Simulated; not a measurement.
# S2Tl3YO6, a composed functional: a self-consistent calculation at fixed positions

Program: an electronic-structure code (development build), plane waves with its own PAW datasets. The cell is a known structure type with other elements put in, at an estimated volume. It was generated, and needn't be a real material.

## Input

Lengths are in Å, energies in eV and positions fractional. Keys for the starting density, mixing and convergence are left out.

```yaml
crystal:
  lattice:
    - [2.856774, 4.948075, 0.0]
    - [-2.856774, 4.948075, 0.0]
    - [0.0, 0.0, 7.204083]
  atoms:
    - { symbol: S, position: [0.3333, 0.3334, 0.1975] }
    - { symbol: S, position: [0.6667, 0.6666, 0.8025] }
    - { symbol: Tl, position: [0.3333, 0.3334, 0.6131] }
    - { symbol: Tl, position: [0.6667, 0.6666, 0.3869] }
    - { symbol: "Y", position: [0.0, 0.0, 0.5] }
    - { symbol: O, position: [0.1956, 0.1956, 0.2863] }
    - { symbol: O, position: [0.6088, 0.1956, 0.2863] }
    - { symbol: O, position: [0.1956, 0.6088, 0.2863] }
    - { symbol: O, position: [0.3912, 0.8044, 0.7137] }
    - { symbol: O, position: [0.8044, 0.8044, 0.7137] }
    - { symbol: O, position: [0.8044, 0.3912, 0.7137] }
    - { symbol: Tl, position: [0.0, 0.0, 0.0] }
kpoints:
  mp_grid: { grid: [4, 4, 3], shift: [0.0, 0.0, 0.5] }
magnetization:
  spin_polarized: false
scf:
  occupations: { method: fermi_dirac }
  lower_state_search: "off"
hamiltonian:
  pseudopotentials: { kind: paw }
  xc: { exchange: r2scan, correlation: pbe }
basis:
  ecutwfc: 500
```

## Result

- Free energy: -43450.1757 eV per cell, -3620.8480 eV per atom (its zero depends on the PAW datasets)
- Energy extrapolated to zero smearing: -43450.0618 eV per cell
- Valence electrons: 98
- k-points at the start of the run: 17
- Spin: not polarised

Electrons near each atom are the smooth valence density's integral over a sphere (radii in Å: S 1.32, Tl 1.40, Y 1.40, O 0.95). The spheres may overlap, only waves up to 11 Å⁻¹ are summed, and the values aren't ionic charges.

| Atom | Electrons |
|---|---|
| S 1 | 8.53 |
| S 2 | 8.53 |
| Tl 3 | 11.28 |
| Tl 4 | 11.28 |
| Y 5 | 8.81 |
| O 6 | 5.97 |
| O 7 | 5.97 |
| O 8 | 5.97 |
| O 9 | 5.97 |
| O 10 | 5.97 |
| O 11 | 5.97 |
| Tl 12 | 11.17 |

Long-wave Fourier components of the smooth valence density, as its integral over the cell times exp(-iG·r), in electrons:

| h k l | d, Å | Re | Im |
|---|---|---|---|
| 0 0 1 | 7.204 | -19.7 | 0.00 |
| 0 1 0 | 4.948 | 2.47 | 0.00 |
| 1 1 0 | 4.948 | 2.49 | 0.00 |
| 1 0 0 | 4.948 | 2.49 | 0.00 |
| 0 1 1 | 4.079 | -0.25 | 0.00 |
| 0 1 -1 | 4.079 | 16.0 | 0.00 |
| 1 1 1 | 4.079 | 16.0 | 0.00 |
| 1 1 -1 | 4.079 | -0.25 | 0.00 |
| 1 0 1 | 4.079 | -0.25 | 0.00 |
| 1 0 -1 | 4.079 | 16.0 | 0.00 |
| 0 0 2 | 3.602 | -14.2 | 0.00 |
| 0 1 2 | 2.912 | 3.99 | 0.00 |
| 0 1 -2 | 2.912 | 22.5 | 0.00 |
| 1 1 2 | 2.912 | 22.5 | 0.00 |

This state isn't known to be the ground state.
